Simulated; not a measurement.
# BaF2, r2SCAN: a self-consistent calculation at fixed positions

Program: an electronic-structure code (development build), plane waves with its own PAW datasets. The cell matches entry 9009004 of the Crystallography Open Database, at 1.034 times its volume per atom.

## Input

Lengths are in Å, energies in eV and positions fractional. Keys for the starting density, mixing and convergence are left out.

```yaml
crystal:
  lattice:
    - [0.0, 3.134797, 3.134797]
    - [3.134797, 0.0, 3.134797]
    - [3.134797, 3.134797, 0.0]
  atoms:
    - { symbol: Ba, position: [0.0, 0.0, 0.0] }
    - { symbol: F, position: [0.25, 0.25, 0.25] }
    - { symbol: F, position: [0.75, 0.75, 0.75] }
kpoints:
  mp_grid: { grid: [5, 5, 5], shift: [0.0, 0.0, 0.0] }
magnetization:
  spin_polarized: false
scf:
  occupations: { method: gaussian, width: 0.0108 }
  lower_state_search: "off"
hamiltonian:
  pseudopotentials: { kind: paw }
  xc: r2scan
basis:
  ecutwfc: 500
```

## Result

- Free energy: -7590.7074 eV per cell, -2530.2358 eV per atom (its zero depends on the PAW datasets)
- Energy extrapolated to zero smearing: -7590.7074 eV per cell
- Valence electrons: 24
- k-points at the start of the run: 10
- Spin: not polarised

Electrons near each atom are the smooth valence density's integral over a sphere (radii in Å: Ba 1.40, F 0.96). The spheres may overlap, only waves up to 11 Å⁻¹ are summed, and the values aren't ionic charges.

| Atom | Electrons |
|---|---|
| Ba 1 | 7.33 |
| F 2 | 6.73 |
| F 3 | 6.73 |

Long-wave Fourier components of the smooth valence density, as its integral over the cell times exp(-iG·r), in electrons:

| h k l | d, Å | Re | Im |
|---|---|---|---|
| 0 0 1 | 3.620 | 4.66 | 0.00 |
| 0 1 0 | 3.620 | 4.66 | 0.00 |
| 1 0 0 | 3.620 | 4.66 | 0.00 |
| 1 1 1 | 3.620 | 4.66 | 0.00 |
| 0 1 1 | 3.135 | -7.72 | 0.00 |
| 1 0 1 | 3.135 | -7.72 | 0.00 |
| 1 1 0 | 3.135 | -7.72 | 0.00 |
| 0 1 -1 | 2.217 | 10.5 | 0.00 |
| 1 0 -1 | 2.217 | 10.5 | 0.00 |
| 1 1 2 | 2.217 | 10.5 | 0.00 |
| 1 2 1 | 2.217 | 10.5 | 0.00 |
| 1 -1 0 | 2.217 | 10.5 | 0.00 |
| 2 1 1 | 2.217 | 10.5 | 0.00 |
| 1 1 -1 | 1.890 | 0.68 | 0.00 |

This state isn't known to be the ground state.
